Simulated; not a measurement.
# SrO6GeTe, a composed functional: a self-consistent calculation at fixed positions

Program: an electronic-structure code (development build), plane waves with its own PAW datasets. The cell is strained, with displaced atoms. It was generated, and needn't be a real material.

## Input

Lengths are in Å, energies in eV and positions fractional. Keys for the starting density, mixing and convergence are left out.

```yaml
crystal:
  lattice:
    - [2.481216, 4.32915, 0.008898]
    - [-2.523233, 4.353408, 0.056553]
    - [-0.050838, 0.040311, 5.357668]
  atoms:
    - { symbol: Sr, position: [0.005786, 0.000837, 0.995712] }
    - { symbol: O, position: [0.389453, 0.628792, 0.32787] }
    - { symbol: O, position: [0.012699, 0.356104, 0.316232] }
    - { symbol: O, position: [0.635998, 0.989099, 0.29525] }
    - { symbol: O, position: [0.986924, 0.636584, 0.679755] }
    - { symbol: O, position: [0.611536, 0.365784, 0.685079] }
    - { symbol: O, position: [0.390016, 0.973107, 0.702234] }
    - { symbol: Ge, position: [0.661363, 0.674024, 0.512141] }
    - { symbol: Te, position: [0.338746, 0.316058, 0.510887] }
kpoints:
  mp_grid: { grid: [4, 4, 4], shift: [0.5, 0.0, 0.5] }
magnetization:
  spin_polarized: false
scf:
  occupations: { method: methfessel_paxton, width: 0.0972 }
  lower_state_search: "off"
hamiltonian:
  pseudopotentials: { kind: paw }
  xc:
    exchange: { pbe: { weight: 1.0, kappa: 0.798, mu: 0.1501 } }
    correlation: lda
basis:
  ecutwfc: 420
```

## Result

- Free energy: -18235.0048 eV per cell, -2026.1116 eV per atom (its zero depends on the PAW datasets)
- Energy extrapolated to zero smearing: -18235.0048 eV per cell
- Valence electrons: 76
- k-points at the start of the run: 32
- Spin: not polarised

Electrons near each atom are the smooth valence density's integral over a sphere (radii in Å: Sr 1.40, O 0.95, Ge 1.40, Te 1.40). The spheres may overlap, only waves up to 11 Å⁻¹ are summed, and the values aren't ionic charges.

| Atom | Electrons |
|---|---|
| Sr 1 | 8.04 |
| O 2 | 5.87 |
| O 3 | 5.84 |
| O 4 | 5.80 |
| O 5 | 5.87 |
| O 6 | 5.95 |
| O 7 | 5.91 |
| Ge 8 | 15.12 |
| Te 9 | 15.79 |

Long-wave Fourier components of the smooth valence density, as the integral over the cell of the density times exp(-iG·r), in electrons:

| h k l | d, Å | Re | Im |
|---|---|---|---|
| 0 0 1 | 5.356 | -29.9 | 1.98 |
| 0 1 0 | 4.353 | -6.64 | 0.23 |
| 1 1 0 | 4.341 | -9.73 | -0.53 |
| 1 0 0 | 4.317 | -10.6 | 0.03 |
| 0 1 1 | 3.418 | 15.8 | -1.06 |
| 1 1 1 | 3.397 | 16.0 | -0.07 |
| 1 0 -1 | 3.376 | 17.0 | 1.14 |
| 1 1 -1 | 3.348 | 17.0 | 0.59 |
| 1 0 1 | 3.347 | 16.9 | -1.44 |
| 0 1 -1 | 3.339 | 17.3 | 0.27 |
| 0 0 2 | 2.678 | 3.44 | -2.08 |
| 1 2 0 | 2.515 | 9.46 | -0.28 |
| 1 -1 0 | 2.502 | 9.90 | 0.69 |
| 2 1 0 | 2.495 | 7.06 | 0.01 |

This state isn't known to be the ground state.
